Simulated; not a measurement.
# SrInHSi, a composed functional: a self-consistent calculation at fixed positions

Program: an electronic-structure code (development build), plane waves with its own PAW datasets. The cell is a known structure type with other elements put in, at an estimated volume, with no exact symmetry. It was generated, and needn't be a real material.

## Input

Lengths are in Å, energies in eV and positions fractional. Keys for the starting density, mixing and convergence are left out.

```yaml
crystal:
  lattice:
    - [2.07789072, 3.73086839, -0.01389944]
    - [-2.24511651, 3.82741551, -0.0456733]
    - [0.03795161, -0.04108254, 5.2088345]
  atoms:
    - { symbol: Sr, position: [0.995357, 0.00902, 0.984896] }
    - { symbol: In, position: [0.668753, 0.674582, 0.537278] }
    - { symbol: H, position: [0.677526, 0.674722, 0.902272] }
    - { symbol: Si, position: [0.329315, 0.334707, 0.449101] }
kpoints:
  mp_grid: { grid: [5, 5, 4], shift: [0.5, 0.5, 0.0] }
magnetization:
  spin_polarized: false
scf:
  occupations: { method: fermi_dirac }
  lower_state_search: "off"
hamiltonian:
  pseudopotentials: { kind: paw }
  xc:
    exchange: { pbe: { weight: 1.0, kappa: 0.738, mu: 0.1031 } }
    correlation: { pbe: { weight: 1.0, beta: 0.064 } }
basis:
  ecutwfc: 420
```

## Result

- Free energy: -9603.3637 eV per cell, -2400.8409 eV per atom (its zero depends on the PAW datasets)
- Energy extrapolated to zero smearing: -9603.3631 eV per cell
- Valence electrons: 28
- k-points at the start of the run: 51
- Spin: not polarised

Electrons near each atom are the smooth valence density's integral over a sphere (radii in Å: Sr 1.40, In 1.40, H 0.66, Si 1.40). The spheres may overlap, only waves up to 11 Å⁻¹ are summed, and the values aren't ionic charges.

| Atom | Electrons |
|---|---|
| Sr 1 | 8.01 |
| In 2 | 11.72 |
| H 3 | 0.64 |
| Si 4 | 3.30 |

Long-wave Fourier components of the smooth valence density, as its integral over the cell times exp(-iG·r), in electrons:

| h k l | d, Å | Re | Im |
|---|---|---|---|
| 0 0 1 | 5.208 | -4.81 | 2.80 |
| 0 1 0 | 3.823 | 0.36 | 6.80 |
| 1 1 0 | 3.776 | -0.64 | -6.69 |
| 1 0 0 | 3.680 | 0.13 | 7.02 |
| 0 1 -1 | 3.112 | 10.8 | -5.15 |
| 1 1 -1 | 3.079 | 6.90 | 5.31 |
| 0 1 1 | 3.053 | 6.08 | -5.82 |
| 1 1 1 | 3.035 | 11.0 | 4.09 |
| 1 0 1 | 3.012 | 6.19 | -5.30 |
| 1 0 -1 | 2.999 | 10.6 | -4.43 |
| 0 0 2 | 2.604 | 10.3 | -1.32 |
| 1 2 0 | 2.218 | 8.99 | -0.95 |
| 0 1 -2 | 2.173 | -1.30 | 2.78 |
| 1 -1 0 | 2.160 | 8.56 | 0.43 |

This state isn't known to be the ground state.
